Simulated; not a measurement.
# Na2Au2O4, a composed functional: a self-consistent calculation at fixed positions

Program: an electronic-structure code (development build), plane waves with its own PAW datasets. The cell matches entry 8101055 of the Crystallography Open Database, at 1.015 times its volume per atom.

## Input

Lengths are in Å, energies in eV and positions fractional. Keys for the starting density, mixing and convergence are left out.

```yaml
crystal:
  lattice:
    - [3.9155, 0.0, 0.0]
    - [1.95775, -5.715549, 0.0]
    - [0.0, 0.0, -5.714041]
  atoms:
    - { symbol: Na, position: [0.312, 0.376, 0.75] }
    - { symbol: Na, position: [0.688, 0.624, 0.25] }
    - { symbol: Au, position: [0.984, 0.032, 0.75] }
    - { symbol: Au, position: [0.016, 0.968, 0.25] }
    - { symbol: O, position: [0.118, 0.764, 0.0] }
    - { symbol: O, position: [0.882, 0.236, 0.5] }
    - { symbol: O, position: [0.882, 0.236, 0.0] }
    - { symbol: O, position: [0.118, 0.764, 0.5] }
kpoints:
  mp_grid: { grid: [5, 3, 3], shift: [0.0, 0.0, 0.0] }
magnetization:
  spin_polarized: false
scf:
  occupations: { method: fermi_dirac }
  lower_state_search: "off"
hamiltonian:
  pseudopotentials: { kind: paw }
  xc: { exchange: slater, correlation: lyp }
basis:
  ecutwfc: 420
```

## Result

- Free energy: -30613.8385 eV per cell, -3826.7298 eV per atom (its zero depends on the PAW datasets)
- Energy extrapolated to zero smearing: -30613.8384 eV per cell
- Valence electrons: 80
- k-points at the start of the run: 16
- Spin: not polarised

Electrons near each atom are the smooth valence density's integral over a sphere (radii in Å: Na 1.40, Au 1.40, O 0.95). The spheres may overlap, only waves up to 11 Å⁻¹ are summed, and the values aren't ionic charges.

| Atom | Electrons |
|---|---|
| Na 1 | 8.32 |
| Na 2 | 8.32 |
| Au 3 | 18.62 |
| Au 4 | 18.62 |
| O 5 | 5.66 |
| O 6 | 5.66 |
| O 7 | 5.66 |
| O 8 | 5.66 |

Long-wave Fourier components of the smooth valence density, as its integral over the cell times exp(-iG·r), in electrons:

| h k l | d, Å | Re | Im |
|---|---|---|---|
| 0 1 0 | 5.715 | 22.4 | 0.00 |
| 0 1 1 | 4.041 | 16.0 | 0.00 |
| 0 1 -1 | 4.041 | -16.0 | 0.00 |
| 1 0 0 | 3.704 | 35.7 | 0.00 |
| 1 1 0 | 3.704 | 35.7 | 0.00 |
| 1 0 1 | 3.108 | 10.1 | 0.00 |
| 1 0 -1 | 3.108 | -10.1 | 0.00 |
| 1 1 1 | 3.108 | -10.1 | 0.00 |
| 1 1 -1 | 3.108 | 10.1 | 0.00 |
| 0 2 0 | 2.858 | 3.57 | 0.00 |
| 0 0 2 | 2.857 | -18.0 | 0.00 |
| 1 2 0 | 2.731 | 21.8 | 0.00 |
| 1 -1 0 | 2.731 | 21.8 | 0.00 |
| 0 2 1 | 2.556 | -4.56 | 0.00 |

This state isn't known to be the ground state.
